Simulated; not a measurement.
# YIPt, PBE: a self-consistent calculation at fixed positions

Program: an electronic-structure code (development build), plane waves with its own PAW datasets. The cell is a known structure type with other elements put in, then strained and with its atoms displaced. It was generated, and needn't be a real material.

## Input

Lengths are in Å, energies in eV and positions fractional. Keys for the starting density, mixing and convergence are left out.

```yaml
crystal:
  lattice:
    - [0.000463, 3.391131, 3.398758]
    - [3.39455, 0.00068, 3.398541]
    - [3.395507, 3.39187, -0.000276]
  atoms:
    - { symbol: "Y", position: [0.476497, 0.566034, 0.483198] }
    - { symbol: I, position: [0.030104, 0.96443, 0.02236] }
    - { symbol: Pt, position: [0.319813, 0.228079, 0.245522] }
kpoints:
  mp_grid: { grid: [5, 5, 5], shift: [0.0, 0.0, 0.0] }
magnetization:
  spin_polarized: false
scf:
  occupations: { method: fermi_dirac }
  lower_state_search: "off"
hamiltonian:
  pseudopotentials: { kind: paw }
  xc: pbe
basis:
  ecutwfc: 420
```

## Result

- Free energy: -23885.8855 eV per cell, -7961.9618 eV per atom (its zero depends on the PAW datasets)
- Energy extrapolated to zero smearing: -23885.8662 eV per cell
- Valence electrons: 46
- k-points at the start of the run: 63
- Spin: not polarised

Electrons near each atom are the smooth valence density's integral over a sphere (radii in Å: Y 1.40, I 1.40, Pt 1.40). The spheres may overlap, only waves up to 11 Å⁻¹ are summed, and the values aren't ionic charges.

| Atom | Electrons |
|---|---|
| Y 1 | 8.94 |
| I 2 | 15.13 |
| Pt 3 | 17.14 |

Long-wave Fourier components of the smooth valence density, as its integral over the cell times exp(-iG·r), in electrons:

| h k l | d, Å | Re | Im |
|---|---|---|---|
| 0 0 1 | 3.921 | 5.69 | -15.8 |
| 1 1 1 | 3.920 | 9.04 | 12.7 |
| 1 0 0 | 3.920 | -0.42 | -15.4 |
| 0 1 0 | 3.919 | 7.59 | -7.80 |
| 1 1 0 | 3.399 | 5.27 | 2.37 |
| 0 1 1 | 3.395 | 4.80 | -2.90 |
| 1 0 1 | 3.391 | 5.15 | 2.75 |
| 1 0 -1 | 2.402 | 19.6 | -4.03 |
| 1 2 1 | 2.402 | 19.6 | -2.28 |
| 0 1 -1 | 2.401 | 19.3 | 1.90 |
| 2 1 1 | 2.401 | 18.1 | -7.92 |
| 1 1 2 | 2.400 | 19.9 | -4.23 |
| 1 -1 0 | 2.399 | 17.8 | -5.78 |
| 1 1 -1 | 2.049 | 1.69 | -3.99 |

This state isn't known to be the ground state.
